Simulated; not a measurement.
# Zr6Al2Fe, r2SCAN: a self-consistent calculation at fixed positions

Program: an electronic-structure code (development build), plane waves with its own PAW datasets. The cell matches entry 8104156 of the Crystallography Open Database, at 0.976 times its volume per atom.

## Input

Lengths are in Å, energies in eV and positions fractional. Keys for the starting density, mixing and convergence are left out.

```yaml
crystal:
  lattice:
    - [7.857888, 0.0, 0.0]
    - [-3.928944, 6.805133, 0.0]
    - [0.0, 0.0, 3.333652]
  atoms:
    - { symbol: Zr, position: [0.2531, 0.0, 0.5] }
    - { symbol: Zr, position: [0.7469, 0.7469, 0.5] }
    - { symbol: Zr, position: [0.0, 0.2531, 0.5] }
    - { symbol: Al, position: [0.3333, 0.6667, 0.5] }
    - { symbol: Al, position: [0.6667, 0.3333, 0.5] }
    - { symbol: Fe, position: [0.0, 0.0, 0.0] }
    - { symbol: Zr, position: [0.6035, 0.0, 0.0] }
    - { symbol: Zr, position: [0.3965, 0.3965, 0.0] }
    - { symbol: Zr, position: [0.0, 0.6035, 0.0] }
kpoints:
  mp_grid: { grid: [3, 3, 5], shift: [0.0, 0.0, 0.5] }
magnetization:
  spin_polarized: false
scf:
  occupations: { method: gaussian, width: 0.0322 }
  lower_state_search: "off"
hamiltonian:
  pseudopotentials: { kind: paw }
  xc: r2scan
basis:
  ecutwfc: 500
```

## Result

- Free energy: -30739.2402 eV per cell, -3415.4711 eV per atom (its zero depends on the PAW datasets)
- Energy extrapolated to zero smearing: -30739.2387 eV per cell
- Valence electrons: 94
- k-points at the start of the run: 12
- Spin: not polarised

Electrons near each atom are the smooth valence density's integral over a sphere (radii in Å: Zr 1.40, Al 1.40, Fe 1.40). The spheres may overlap, only waves up to 11 Å⁻¹ are summed, and the values aren't ionic charges.

| Atom | Electrons |
|---|---|
| Zr 1 | 10.12 |
| Zr 2 | 10.12 |
| Zr 3 | 10.12 |
| Al 4 | 2.26 |
| Al 5 | 2.26 |
| Fe 6 | 16.09 |
| Zr 7 | 9.99 |
| Zr 8 | 9.99 |
| Zr 9 | 9.99 |

Long-wave Fourier components of the smooth valence density, as its integral over the cell times exp(-iG·r), in electrons:

| h k l | d, Å | Re | Im |
|---|---|---|---|
| 1 0 0 | 6.805 | 16.5 | 0.00 |
| 0 1 0 | 6.805 | 16.5 | 0.00 |
| 1 -1 0 | 6.805 | 16.5 | 0.00 |
| 1 1 0 | 3.929 | -2.71 | 1.06 |
| 1 -2 0 | 3.929 | -2.71 | 1.06 |
| 2 -1 0 | 3.929 | -2.71 | -1.06 |
| 2 0 0 | 3.403 | 15.1 | 0.00 |
| 0 2 0 | 3.403 | 15.1 | 0.00 |
| 2 -2 0 | 3.403 | 15.1 | 0.00 |
| 0 0 1 | 3.334 | 10.4 | 0.00 |
| 0 1 1 | 2.994 | 3.00 | 0.00 |
| 0 1 -1 | 2.994 | 3.00 | 0.00 |
| 1 0 1 | 2.994 | 3.00 | 0.00 |
| 1 0 -1 | 2.994 | 3.00 | 0.00 |

This state isn't known to be the ground state.
